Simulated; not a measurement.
# HoGa3, HSE06: a self-consistent calculation at fixed positions

Program: an electronic-structure code (development build), plane waves with its own PAW datasets. The cell is a known structure type with other elements put in, at an estimated volume. It was generated, and needn't be a real material.

## Input

Lengths are in Å, energies in eV and positions fractional. Keys for the starting density, mixing and convergence are left out.

```yaml
crystal:
  lattice:
    - [4.207358, 0.0, 0.0]
    - [0.0, 4.207358, 0.0]
    - [0.0, 0.0, 4.207358]
  atoms:
    - { symbol: Ho, position: [0.0, 0.0, 0.0] }
    - { symbol: Ga, position: [0.0, 0.5, 0.5] }
    - { symbol: Ga, position: [0.5, 0.0, 0.5] }
    - { symbol: Ga, position: [0.5, 0.5, 0.0] }
kpoints:
  mp_grid: { grid: [3, 3, 3], shift: [0, 0, 0] }
magnetization:
  spin_polarized: false
scf:
  occupations: { method: fermi_dirac }
hamiltonian:
  pseudopotentials: { kind: paw }
  xc: hse06
basis:
  ecutwfc: 420
```

## Result

The hybrid ran on the mesh above. Its free energy and density were then corrected to a 4×4×4 mesh, by adding the change that a PBE run showed between the two meshes.

- Free energy: -22667.1099 eV per cell, -5666.7775 eV per atom (its zero depends on the PAW datasets)
- Valence electrons: 60
- Spin: not polarised

Electrons near each atom are the smooth valence density's integral over a sphere (radii in Å: Ho 1.40, Ga 1.40). The spheres may overlap, only waves up to 11 Å⁻¹ are summed, and the values aren't ionic charges.

| Atom | Electrons |
|---|---|
| Ho 1 | 18.92 |
| Ga 2 | 11.99 |
| Ga 3 | 11.99 |
| Ga 4 | 11.99 |

Long-wave Fourier components of the smooth valence density, as its integral over the cell times exp(-iG·r), in electrons:

| h k l | d, Å | Re | Im |
|---|---|---|---|
| 0 0 1 | 4.207 | 5.75 | 0.00 |
| 0 1 0 | 4.207 | 5.75 | 0.00 |
| 1 0 0 | 4.207 | 5.75 | 0.00 |
| 0 1 1 | 2.975 | 4.32 | 0.00 |
| 0 1 -1 | 2.975 | 4.31 | 0.00 |
| 1 0 1 | 2.975 | 4.31 | 0.00 |
| 1 0 -1 | 2.975 | 4.32 | 0.00 |
| 1 1 0 | 2.975 | 4.31 | 0.00 |
| 1 -1 0 | 2.975 | 4.32 | 0.00 |
| 1 1 1 | 2.429 | 35.2 | 0.00 |
| 1 1 -1 | 2.429 | 35.2 | 0.00 |
| 1 -1 1 | 2.429 | 35.2 | 0.00 |
| 1 -1 -1 | 2.429 | 35.2 | 0.00 |
| 0 0 2 | 2.104 | 31.5 | 0.00 |

This state isn't known to be the ground state.
